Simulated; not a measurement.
# Ta4Te8Ga, r2SCAN: a self-consistent calculation at fixed positions

Program: an electronic-structure code (development build), plane waves with its own PAW datasets. The cell is a known structure type with other elements put in, at an estimated volume. It was generated, and needn't be a real material.

## Input

Lengths are in Å, energies in eV and positions fractional. Keys for the starting density, mixing and convergence are left out.

```yaml
crystal:
  lattice:
    - [0.0, 5.518947, 5.518947]
    - [5.518947, 0.0, 5.518947]
    - [5.518947, 5.518947, 0.0]
  atoms:
    - { symbol: Ta, position: [0.603, 0.603, 0.603] }
    - { symbol: Ta, position: [0.191, 0.603, 0.603] }
    - { symbol: Ta, position: [0.603, 0.603, 0.191] }
    - { symbol: Ta, position: [0.603, 0.191, 0.603] }
    - { symbol: Te, position: [0.8655, 0.8655, 0.8655] }
    - { symbol: Te, position: [0.4035, 0.8655, 0.8655] }
    - { symbol: Te, position: [0.8655, 0.8655, 0.4035] }
    - { symbol: Te, position: [0.8655, 0.4035, 0.8655] }
    - { symbol: Te, position: [0.3621, 0.3621, 0.3621] }
    - { symbol: Te, position: [0.9137, 0.3621, 0.3621] }
    - { symbol: Te, position: [0.3621, 0.3621, 0.9137] }
    - { symbol: Te, position: [0.3621, 0.9137, 0.3621] }
    - { symbol: Ga, position: [0.0, 0.0, 0.0] }
kpoints:
  mp_grid: { grid: [3, 3, 3], shift: [0.0, 0.0, 0.0] }
magnetization:
  spin_polarized: false
scf:
  occupations: { method: fermi_dirac }
  lower_state_search: "off"
hamiltonian:
  pseudopotentials: { kind: paw }
  xc: r2scan
basis:
  ecutwfc: 500
```

## Result

- Free energy: -99531.2723 eV per cell, -7656.2517 eV per atom (its zero depends on the PAW datasets)
- Energy extrapolated to zero smearing: -99531.1768 eV per cell
- Valence electrons: 193
- k-points at the start of the run: 4
- Spin: not polarised

Electrons near each atom are the smooth valence density's integral over a sphere (radii in Å: Ta 1.40, Te 1.40, Ga 1.40). The spheres may overlap, only waves up to 11 Å⁻¹ are summed, and the values aren't ionic charges.

| Atom | Electrons |
|---|---|
| Ta 1 | 11.14 |
| Ta 2 | 11.14 |
| Ta 3 | 11.14 |
| Ta 4 | 11.14 |
| Te 5 | 14.27 |
| Te 6 | 14.27 |
| Te 7 | 14.27 |
| Te 8 | 14.27 |
| Te 9 | 14.30 |
| Te 10 | 14.30 |
| Te 11 | 14.30 |
| Te 12 | 14.30 |
| Ga 13 | 12.19 |

Long-wave Fourier components of the smooth valence density, as its integral over the cell times exp(-iG·r), in electrons:

| h k l | d, Å | Re | Im |
|---|---|---|---|
| 0 0 1 | 6.373 | -9.42 | 8.21 |
| 0 1 0 | 6.373 | -9.42 | 8.21 |
| 1 0 0 | 6.373 | -9.42 | 8.21 |
| 1 1 1 | 6.373 | -9.42 | -8.21 |
| 0 1 1 | 5.519 | 7.81 | 0.00 |
| 1 0 1 | 5.519 | 7.81 | 0.00 |
| 1 1 0 | 5.519 | 7.81 | 0.00 |
| 0 1 -1 | 3.902 | 14.5 | 0.00 |
| 1 0 -1 | 3.902 | 14.5 | 0.00 |
| 1 1 2 | 3.902 | 14.5 | 0.00 |
| 1 -1 0 | 3.902 | 14.5 | 0.00 |
| 1 2 1 | 3.902 | 14.5 | 0.00 |
| 2 1 1 | 3.902 | 14.5 | 0.00 |
| 0 1 2 | 3.328 | 16.1 | 10.7 |

This state isn't known to be the ground state.
